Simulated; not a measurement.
# Te6Ta4, PBE: a self-consistent calculation at fixed positions

Program: an electronic-structure code (development build), plane waves with its own PAW datasets. The cell is strained, with displaced atoms. It was generated, and needn't be a real material.

## Input

Lengths are in Å, energies in eV and positions fractional. Keys for the starting density, mixing and convergence are left out.

```yaml
crystal:
  lattice:
    - [-0.001754, 3.519846, 0.015755]
    - [0.433171, -1.727564, 7.603573]
    - [10.089247, -1.765061, 0.086275]
  atoms:
    - { symbol: Te, position: [0.105505, 0.240653, 0.974666] }
    - { symbol: Te, position: [0.897668, 0.763863, 0.030071] }
    - { symbol: Ta, position: [0.237817, 0.078938, 0.38543] }
    - { symbol: Ta, position: [0.774526, 0.927184, 0.616963] }
    - { symbol: Ta, position: [0.419406, 0.986437, 0.861117] }
    - { symbol: Ta, position: [0.594974, 0.017768, 0.141914] }
    - { symbol: Te, position: [0.185278, 0.671513, 0.707683] }
    - { symbol: Te, position: [0.821314, 0.336708, 0.284461] }
    - { symbol: Te, position: [0.426921, 0.223082, 0.632713] }
    - { symbol: Te, position: [0.569198, 0.780936, 0.363675] }
kpoints:
  mp_grid: { grid: [5, 3, 2], shift: [0.5, 0.0, 0.0] }
magnetization:
  spin_polarized: false
scf:
  occupations: { method: fermi_dirac }
  lower_state_search: "off"
hamiltonian:
  pseudopotentials: { kind: paw }
  xc: pbe
basis:
  ecutwfc: 420
```

## Result

- Free energy: -81612.0539 eV per cell, -8161.2054 eV per atom (its zero depends on the PAW datasets)
- Energy extrapolated to zero smearing: -81611.9712 eV per cell
- Valence electrons: 148
- k-points at the start of the run: 16
- Spin: not polarised

Electrons near each atom are the smooth valence density's integral over a sphere (radii in Å: Te 1.40, Ta 1.40). The spheres may overlap, only waves up to 11 Å⁻¹ are summed, and the values aren't ionic charges.

| Atom | Electrons |
|---|---|
| Te 1 | 14.18 |
| Te 2 | 14.18 |
| Ta 3 | 11.17 |
| Ta 4 | 11.19 |
| Ta 5 | 11.13 |
| Ta 6 | 11.17 |
| Te 7 | 14.21 |
| Te 8 | 14.19 |
| Te 9 | 14.21 |
| Te 10 | 14.20 |

Long-wave Fourier components of the smooth valence density, as its integral over the cell times exp(-iG·r), in electrons:

| h k l | d, Å | Re | Im |
|---|---|---|---|
| 0 0 1 | 10.067 | -0.19 | -0.86 |
| 0 1 0 | 7.607 | 36.4 | -0.42 |
| 0 1 1 | 6.271 | -5.29 | 0.09 |
| 0 1 -1 | 5.885 | 7.61 | -0.72 |
| 0 0 2 | 5.033 | -3.23 | -1.88 |
| 0 1 2 | 4.331 | 11.0 | -0.39 |
| 0 1 -2 | 4.076 | 8.86 | -0.92 |
| 0 2 0 | 3.803 | -28.5 | 0.94 |
| 0 2 1 | 3.638 | 11.6 | 0.49 |
| 0 2 -1 | 3.483 | -15.1 | 0.91 |
| 1 0 0 | 3.394 | -4.45 | -0.05 |
| 1 -1 -1 | 3.383 | -6.93 | 0.20 |
| 1 0 -1 | 3.379 | -6.06 | 1.22 |
| 1 -1 0 | 3.365 | -6.39 | 0.36 |

This state isn't known to be the ground state.
